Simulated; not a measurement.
# CaKO3, BLYP: a self-consistent calculation at fixed positions

Program: an electronic-structure code (development build), plane waves with its own PAW datasets. The cell is a known structure type with other elements put in, at an estimated volume. It was generated, and needn't be a real material.

## Input

Lengths are in Å, energies in eV and positions fractional. Keys for the starting density, mixing and convergence are left out.

```yaml
crystal:
  lattice:
    - [-2.965356, 0.0, 2.977327]
    - [0.0, -4.133905, 0.0]
    - [2.965356, 0.0, 2.977327]
  atoms:
    - { symbol: Ca, position: [0.0, 0.0, 0.0] }
    - { symbol: K, position: [0.517, 0.5, 0.517] }
    - { symbol: O, position: [0.021, 0.5, 0.021] }
    - { symbol: O, position: [0.031, 0.0, 0.539] }
    - { symbol: O, position: [0.539, 0.0, 0.031] }
kpoints:
  mp_grid: { grid: [4, 4, 4], shift: [0.5, 0.5, 0.5] }
magnetization:
  spin_polarized: false
scf:
  occupations: { method: fermi_dirac }
  lower_state_search: "off"
hamiltonian:
  pseudopotentials: { kind: paw }
  xc: blyp
basis:
  ecutwfc: 420
```

## Result

- Free energy: -5070.5499 eV per cell, -1014.1100 eV per atom (its zero depends on the PAW datasets)
- Energy extrapolated to zero smearing: -5070.4069 eV per cell
- Valence electrons: 37
- k-points at the start of the run: 12
- Spin: not polarised

Electrons near each atom are the smooth valence density's integral over a sphere (radii in Å: Ca 1.40, K 1.40, O 0.95). The spheres may overlap, only waves up to 11 Å⁻¹ are summed, and the values aren't ionic charges.

| Atom | Electrons |
|---|---|
| Ca 1 | 9.58 |
| K 2 | 7.86 |
| O 3 | 5.45 |
| O 4 | 5.46 |
| O 5 | 5.46 |

Long-wave Fourier components of the smooth valence density, as its integral over the cell times exp(-iG·r), in electrons:

| h k l | d, Å | Re | Im |
|---|---|---|---|
| 0 0 1 | 4.202 | 6.00 | 0.25 |
| 1 0 0 | 4.202 | 6.00 | 0.25 |
| 0 1 0 | 4.134 | 5.93 | 0.00 |
| 1 0 1 | 2.977 | 6.87 | 1.55 |
| 1 0 -1 | 2.965 | 6.27 | 0.00 |
| 0 1 1 | 2.947 | 6.28 | 0.26 |
| 0 1 -1 | 2.947 | 6.28 | -0.26 |
| 1 1 0 | 2.947 | 6.28 | 0.26 |
| 1 -1 0 | 2.947 | 6.28 | 0.26 |
| 1 1 1 | 2.416 | -9.52 | 4.97 |
| 1 -1 1 | 2.416 | -9.52 | 4.97 |
| 1 1 -1 | 2.409 | -10.4 | 0.00 |
| 1 -1 -1 | 2.409 | -10.4 | 0.00 |
| 0 0 2 | 2.101 | 15.9 | -4.25 |

This state isn't known to be the ground state.
